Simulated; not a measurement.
# Ti3Au6, a composed functional: a self-consistent calculation at fixed positions

Program: an electronic-structure code (development build), plane waves with its own PAW datasets. The cell is a crystal's, with a point defect. It was generated, and needn't be a real material.

## Input

Lengths are in Å, energies in eV and positions fractional. Keys for the starting density, mixing and convergence are left out.

```yaml
crystal:
  lattice:
    - [3.343849, 6.046668, -0.023619]
    - [-3.670714, 6.235383, -0.225242]
    - [0.10236, -0.072943, 3.603505]
  atoms:
    - { symbol: Ti, position: [0.556881, 0.418325, 0.482788] }
    - { symbol: Au, position: [0.432556, 0.947661, 0.48733] }
    - { symbol: Ti, position: [0.044158, 0.553488, 0.539935] }
    - { symbol: Au, position: [0.229855, 0.749843, 0.048911] }
    - { symbol: Au, position: [0.716169, 0.00307, 0.991065] }
    - { symbol: Au, position: [0.020772, 0.222529, 0.019898] }
    - { symbol: Au, position: [0.991851, 0.01352, 0.540166] }
    - { symbol: Ti, position: [0.372595, 0.316957, 0.968947] }
    - { symbol: Au, position: [0.612086, 0.716469, 0.989752] }
kpoints:
  mp_grid: { grid: [3, 3, 5], shift: [0.5, 0.5, 0.0] }
magnetization:
  spin_polarized: false
scf:
  occupations: { method: fermi_dirac }
  lower_state_search: "off"
hamiltonian:
  pseudopotentials: { kind: paw }
  xc: { exchange: { rpw86: 0.32, slater: 0.68 }, correlation: pbe }
basis:
  ecutwfc: 420
```

## Result

- Free energy: -84877.2444 eV per cell, -9430.8049 eV per atom (its zero depends on the PAW datasets)
- Energy extrapolated to zero smearing: -84877.0932 eV per cell
- Valence electrons: 150
- k-points at the start of the run: 23
- Spin: not polarised

Electrons near each atom are the smooth valence density's integral over a sphere (radii in Å: Ti 1.40, Au 1.40). The spheres may overlap, only waves up to 11 Å⁻¹ are summed, and the values aren't ionic charges.

| Atom | Electrons |
|---|---|
| Ti 1 | 10.83 |
| Au 2 | 18.28 |
| Ti 3 | 10.63 |
| Au 4 | 18.19 |
| Au 5 | 18.16 |
| Au 6 | 18.12 |
| Au 7 | 18.49 |
| Ti 8 | 11.34 |
| Au 9 | 18.44 |

Long-wave Fourier components of the smooth valence density, as its integral over the cell times exp(-iG·r), in electrons:

| h k l | d, Å | Re | Im |
|---|---|---|---|
| 0 1 0 | 6.219 | 25.5 | 9.05 |
| 1 1 0 | 6.131 | 8.57 | -7.62 |
| 1 0 0 | 5.947 | -3.15 | -4.34 |
| 1 2 0 | 3.612 | 9.39 | -5.76 |
| 0 0 1 | 3.597 | 18.5 | 0.93 |
| 1 -1 0 | 3.499 | 3.07 | 22.9 |
| 2 1 0 | 3.453 | 15.0 | -9.07 |
| 0 1 -1 | 3.211 | -3.70 | 2.24 |
| 1 1 -1 | 3.156 | 0.71 | 4.13 |
| 1 0 1 | 3.118 | -7.83 | 7.86 |
| 0 2 0 | 3.109 | 3.82 | 3.24 |
| 2 2 0 | 3.066 | -1.31 | 8.84 |
| 1 1 1 | 3.052 | -6.88 | -2.45 |
| 1 0 -1 | 3.040 | -0.46 | 2.36 |

This state isn't known to be the ground state.
